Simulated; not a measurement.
# ThSb, PBE: a self-consistent calculation at fixed positions

Program: an electronic-structure code (development build), plane waves with its own PAW datasets. The cell matches entry 9008745 of the Crystallography Open Database, at 1.023 times its volume per atom.

## Input

Lengths are in Å, energies in eV and positions fractional. Keys for the starting density, mixing and convergence are left out.

```yaml
crystal:
  lattice:
    - [0.0, 3.183392, 3.183392]
    - [3.183392, 0.0, 3.183392]
    - [3.183392, 3.183392, 0.0]
  atoms:
    - { symbol: Th, position: [0.0, 0.0, 0.0] }
    - { symbol: Sb, position: [0.5, 0.5, 0.5] }
kpoints:
  mp_grid: { grid: [5, 5, 5], shift: [0.0, 0.0, 0.0] }
magnetization:
  spin_polarized: false
scf:
  occupations: { method: fermi_dirac }
  lower_state_search: "off"
hamiltonian:
  pseudopotentials: { kind: paw }
  xc: pbe
basis:
  ecutwfc: 420
```

## Result

- Free energy: -19720.0213 eV per cell, -9860.0107 eV per atom (its zero depends on the PAW datasets)
- Energy extrapolated to zero smearing: -19719.9987 eV per cell
- Valence electrons: 27
- k-points at the start of the run: 10
- Spin: not polarised

Electrons near each atom are the smooth valence density's integral over a sphere (radii in Å: Th 1.40, Sb 1.40). The spheres may overlap, only waves up to 11 Å⁻¹ are summed, and the values aren't ionic charges.

| Atom | Electrons |
|---|---|
| Th 1 | 8.50 |
| Sb 2 | 13.34 |

Long-wave Fourier components of the smooth valence density, as its integral over the cell times exp(-iG·r), in electrons:

| h k l | d, Å | Re | Im |
|---|---|---|---|
| 1 1 1 | 3.676 | -5.03 | 0.00 |
| 0 0 1 | 3.676 | -5.03 | 0.00 |
| 0 1 0 | 3.676 | -5.03 | 0.00 |
| 1 0 0 | 3.676 | -5.03 | 0.00 |
| 0 1 1 | 3.183 | 13.5 | 0.00 |
| 1 0 1 | 3.183 | 13.5 | 0.00 |
| 1 1 0 | 3.183 | 13.5 | 0.00 |
| 0 1 -1 | 2.251 | 8.46 | 0.00 |
| 1 0 -1 | 2.251 | 8.46 | 0.00 |
| 1 1 2 | 2.251 | 8.46 | 0.00 |
| 1 2 1 | 2.251 | 8.46 | 0.00 |
| 1 -1 0 | 2.251 | 8.46 | 0.00 |
| 2 1 1 | 2.251 | 8.46 | 0.00 |
| 0 2 1 | 1.920 | -4.62 | 0.00 |

This state isn't known to be the ground state.
